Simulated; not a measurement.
# Eu2F4, r2SCAN +U: a self-consistent calculation at fixed positions

Program: an electronic-structure code (development build), plane waves with its own PAW datasets. The cell is a known structure type with other elements put in, at an estimated volume. It was generated, and needn't be a real material.

## Input

Lengths are in Å, energies in eV and positions fractional. Keys for the starting density, mixing and convergence are left out.

```yaml
crystal:
  lattice:
    - [3.03281677, 3.03281677, 0.0]
    - [-3.03281677, 3.03281677, 0.0]
    - [0.0, 0.0, 6.06563354]
  atoms:
    - { symbol: Eu, position: [0.0, 0.0, 0.0], spin: -0.06 }
    - { symbol: Eu, position: [0.5, 0.5, 0.5], spin: -0.06 }
    - { symbol: F, position: [0.5, 0.0, 0.25] }
    - { symbol: F, position: [0.0, 0.5, 0.75] }
    - { symbol: F, position: [0.5, 0.0, 0.75] }
    - { symbol: F, position: [0.0, 0.5, 0.25] }
kpoints:
  mp_grid: { grid: [4, 4, 3], shift: [0.0, 0.0, 0.0] }
magnetization:
  spin_polarized: true
scf:
  occupations: { method: fermi_dirac, width: 0.0133 }
hamiltonian:
  pseudopotentials: { kind: paw }
  xc: r2scan
  hubbard:
    projectors: all-electron-ortho-atomic
    sites: [{ species: Eu, l: f, u_eff: 3.94 }]
basis:
  ecutwfc: 500
```

## Result

- Free energy: -20811.9380 eV per cell, -3468.6563 eV per atom (its zero depends on the PAW datasets)
- Valence electrons: 62
- Spin: collinear
- Total spin moment of the cell: about -14.0 μB

Electrons near each atom are the smooth valence density's integral over a sphere (radii in Å: Eu 1.40, F 0.96). The spheres may overlap, only waves up to 11 Å⁻¹ are summed, and the values aren't ionic charges. The spin moments are the program's own, from other spheres that don't overlap.

| Atom | Electrons | Spin moment, μB |
|---|---|---|
| Eu 1 | 14.77 | -6.85 |
| Eu 2 | 14.77 | -6.85 |
| F 3 | 6.72 | 0.01 |
| F 4 | 6.72 | 0.01 |
| F 5 | 6.72 | 0.01 |
| F 6 | 6.72 | 0.01 |

Long-wave Fourier components of the smooth valence density, as its integral over the cell times exp(-iG·r), in electrons:

| h k l | d, Å | Re | Im |
|---|---|---|---|
| 0 1 1 | 3.502 | 22.2 | 0.00 |
| 0 1 -1 | 3.502 | 22.2 | 0.00 |
| 1 0 1 | 3.502 | 22.2 | 0.00 |
| 1 0 -1 | 3.502 | 22.2 | 0.00 |
| 0 0 2 | 3.033 | -2.53 | 0.00 |
| 1 1 0 | 3.033 | -2.53 | 0.00 |
| 1 -1 0 | 3.033 | -2.53 | 0.00 |
| 0 2 0 | 2.144 | 30.9 | 0.00 |
| 1 1 2 | 2.144 | 30.9 | 0.00 |
| 1 1 -2 | 2.144 | 30.9 | 0.00 |
| 1 -1 2 | 2.144 | 30.9 | 0.00 |
| 1 -1 -2 | 2.144 | 30.9 | 0.00 |
| 2 0 0 | 2.144 | 30.9 | 0.00 |
| 0 1 3 | 1.829 | 10.5 | 0.00 |

This state isn't known to be the ground state.
